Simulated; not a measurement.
# B6Cr2Th, a composed functional: a self-consistent calculation at fixed positions

Program: an electronic-structure code (development build), plane waves with its own PAW datasets. The cell is strained, with displaced atoms. It was generated, and needn't be a real material.

## Input

Lengths are in Å, energies in eV and positions fractional. Keys for the starting density, mixing and convergence are left out.

```yaml
crystal:
  lattice:
    - [-1.551038, 3.226155, 4.135131]
    - [3.151844, 0.078642, -0.043181]
    - [1.715171, 3.463135, -4.259905]
  atoms:
    - { symbol: B, position: [0.5247, 0.276731, 0.90287] }
    - { symbol: B, position: [0.062982, 0.357604, 0.442647] }
    - { symbol: B, position: [0.465153, 0.709237, 0.046392] }
    - { symbol: B, position: [0.935767, 0.621745, 0.547153] }
    - { symbol: Cr, position: [0.354128, 0.886829, 0.639082] }
    - { symbol: Cr, position: [0.647899, 0.119513, 0.36334] }
    - { symbol: Th, position: [0.990955, 0.040646, 0.998558] }
    - { symbol: B, position: [0.650458, 0.485651, 0.637387] }
    - { symbol: B, position: [0.363112, 0.483144, 0.345439] }
kpoints:
  mp_grid: { grid: [4, 6, 4], shift: [0.0, 0.0, 0.0] }
magnetization:
  spin_polarized: false
scf:
  occupations: { method: fermi_dirac, width: 0.0664 }
  lower_state_search: "off"
hamiltonian:
  pseudopotentials: { kind: paw }
  xc: { exchange: { rpbe: 0.39, slater: 0.61 }, correlation: lyp }
basis:
  ecutwfc: 420
```

## Result

- Free energy: -20502.7444 eV per cell, -2278.0827 eV per atom (its zero depends on the PAW datasets)
- Energy extrapolated to zero smearing: -20502.7143 eV per cell
- Valence electrons: 58
- k-points at the start of the run: 52
- Spin: not polarised

Electrons near each atom are the smooth valence density's integral over a sphere (radii in Å: B 1.15, Cr 1.40, Th 1.40). The spheres may overlap, only waves up to 11 Å⁻¹ are summed, and the values aren't ionic charges.

| Atom | Electrons |
|---|---|
| B 1 | 3.34 |
| B 2 | 3.35 |
| B 3 | 3.21 |
| B 4 | 3.46 |
| Cr 5 | 14.33 |
| Cr 6 | 14.23 |
| Th 7 | 8.76 |
| B 8 | 3.53 |
| B 9 | 3.33 |

Long-wave Fourier components of the smooth valence density, as the integral over the cell of the density times exp(-iG·r), in electrons:

| h k l | d, Å | Re | Im |
|---|---|---|---|
| 0 0 1 | 5.311 | -10.7 | 0.58 |
| 1 0 0 | 5.124 | -9.73 | 0.55 |
| 1 0 -1 | 4.173 | -0.58 | 0.42 |
| 1 0 1 | 3.340 | 17.6 | -0.74 |
| 1 -1 -1 | 2.971 | 8.87 | 2.11 |
| 0 1 0 | 2.921 | 12.1 | -1.65 |
| 0 1 1 | 2.903 | -11.5 | 0.11 |
| 1 -1 0 | 2.796 | -13.9 | 0.56 |
| 0 0 2 | 2.655 | 2.67 | 0.61 |
| 1 0 -2 | 2.602 | 16.4 | 0.72 |
| 2 0 0 | 2.562 | 1.01 | 0.55 |
| 2 0 -1 | 2.535 | 16.6 | 0.27 |
| 1 -1 -2 | 2.429 | 7.91 | 0.97 |
| 1 1 0 | 2.340 | 3.22 | -0.43 |

This state isn't known to be the ground state. Spin polarisation was switched off, and a magnetic state may lie much lower.
